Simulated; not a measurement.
# K2Sb2Au2, LDA: a self-consistent calculation at fixed positions

Program: an electronic-structure code (development build), plane waves with its own PAW datasets. The cell is a known structure type with other elements put in, then strained and with its atoms displaced. It was generated, and needn't be a real material.

## Input

Lengths are in Å, energies in eV and positions fractional. Keys for the starting density, mixing and convergence are left out.

```yaml
crystal:
  lattice:
    - [4.683688, 0.000565, -0.018713]
    - [0.000565, 4.768649, -0.007281]
    - [-0.03283, -0.012773, 8.320316]
  atoms:
    - { symbol: K, position: [0.967192, 0.551244, 0.681908] }
    - { symbol: K, position: [0.421525, 0.944393, 0.33377] }
    - { symbol: Sb, position: [0.934861, 0.534312, 0.212654] }
    - { symbol: Sb, position: [0.511537, 0.973714, 0.775285] }
    - { symbol: Au, position: [0.011572, 0.009337, 0.00306] }
    - { symbol: Au, position: [0.486449, 0.514959, 0.974341] }
kpoints:
  mp_grid: { grid: [4, 4, 2], shift: [0.0, 0.5, 0.0] }
magnetization:
  spin_polarized: false
scf:
  occupations: { method: fermi_dirac }
  lower_state_search: "off"
hamiltonian:
  pseudopotentials: { kind: paw }
  xc: lda
basis:
  ecutwfc: 420
```

## Result

- Free energy: -41394.6664 eV per cell, -6899.1111 eV per atom (its zero depends on the PAW datasets)
- Energy extrapolated to zero smearing: -41394.5931 eV per cell
- Valence electrons: 86
- k-points at the start of the run: 16
- Spin: not polarised

Electrons near each atom are the smooth valence density's integral over a sphere (radii in Å: K 1.40, Sb 1.40, Au 1.40). The spheres may overlap, only waves up to 11 Å⁻¹ are summed, and the values aren't ionic charges.

| Atom | Electrons |
|---|---|
| K 1 | 7.88 |
| K 2 | 7.86 |
| Sb 3 | 13.03 |
| Sb 4 | 13.06 |
| Au 5 | 17.69 |
| Au 6 | 17.72 |

Long-wave Fourier components of the smooth valence density, as its integral over the cell times exp(-iG·r), in electrons:

| h k l | d, Å | Re | Im |
|---|---|---|---|
| 0 0 1 | 8.320 | 33.4 | 3.09 |
| 0 1 0 | 4.769 | 0.08 | 9.55 |
| 1 0 0 | 4.684 | -0.26 | 1.28 |
| 0 0 2 | 4.160 | 0.58 | 3.24 |
| 0 1 -1 | 4.143 | -1.38 | -8.64 |
| 0 1 1 | 4.132 | -0.73 | 7.42 |
| 1 0 -1 | 4.095 | 1.18 | 12.6 |
| 1 0 1 | 4.068 | 0.92 | -12.9 |
| 1 1 0 | 3.342 | -2.75 | -8.01 |
| 1 -1 0 | 3.341 | -2.05 | -4.83 |
| 0 1 -2 | 3.140 | 1.18 | -15.2 |
| 0 1 2 | 3.130 | 0.59 | 5.64 |
| 1 0 -2 | 3.123 | -3.92 | 13.5 |
| 1 1 -1 | 3.109 | 29.1 | -0.29 |

This state isn't known to be the ground state.
